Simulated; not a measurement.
# ReRb, PBE0: a self-consistent calculation at fixed positions

Program: an electronic-structure code (development build), plane waves with its own PAW datasets. The cell is a known structure type with other elements put in, at an estimated volume. It was generated, and needn't be a real material.

## Input

Lengths are in Å, energies in eV and positions fractional. Keys for the starting density, mixing and convergence are left out.

```yaml
crystal:
  lattice:
    - [0.0, 3.11616221, 3.11616221]
    - [3.11616221, 0.0, 3.11616221]
    - [3.11616221, 3.11616221, 0.0]
  atoms:
    - { symbol: Re, position: [0.0, 0.0, 0.0], spin: 2.0 }
    - { symbol: Rb, position: [0.5, 0.5, 0.5] }
kpoints:
  mp_grid: { grid: [3, 3, 3], shift: [0, 0, 0] }
magnetization:
  spin_polarized: true
scf:
  occupations: { method: fermi_dirac }
hamiltonian:
  pseudopotentials: { kind: paw }
  xc: pbe0
basis:
  ecutwfc: 420
```

## Result

The hybrid ran on the mesh above. Its free energy and density were then corrected to a 5×5×5 mesh, by adding the change that a PBE run showed between the two meshes.

- Free energy: -14129.3996 eV per cell, -7064.6998 eV per atom (its zero depends on the PAW datasets)
- Valence electrons: 24
- Spin: collinear
- Total spin moment of the cell: about 4.0 μB

Electrons near each atom are the smooth valence density's integral over a sphere (radii in Å: Re 1.40, Rb 1.40). The spheres may overlap, only waves up to 11 Å⁻¹ are summed, and the values aren't ionic charges. The spin moments are the program's own, from other spheres that don't overlap.

| Atom | Electrons | Spin moment, μB |
|---|---|---|
| Re 1 | 13.23 | 3.54 |
| Rb 2 | 7.61 | 0.06 |

Long-wave Fourier components of the smooth valence density, as its integral over the cell times exp(-iG·r), in electrons:

| h k l | d, Å | Re | Im |
|---|---|---|---|
| 0 1 0 | 3.598 | 4.65 | 0.00 |
| 1 0 0 | 3.598 | 4.65 | 0.00 |
| 1 1 1 | 3.598 | 4.65 | 0.00 |
| 0 0 1 | 3.598 | 4.56 | 0.00 |
| 0 1 1 | 3.116 | 12.8 | 0.00 |
| 1 0 1 | 3.116 | 12.8 | 0.00 |
| 1 1 0 | 3.116 | 12.8 | 0.00 |
| 0 1 -1 | 2.204 | 7.81 | 0.00 |
| 1 0 -1 | 2.204 | 7.81 | 0.00 |
| 1 1 2 | 2.204 | 7.81 | 0.00 |
| 1 2 1 | 2.204 | 7.99 | 0.00 |
| 1 -1 0 | 2.204 | 7.99 | 0.00 |
| 2 1 1 | 2.204 | 7.99 | 0.00 |
| 2 2 1 | 1.879 | 2.68 | 0.00 |

This state isn't known to be the ground state.
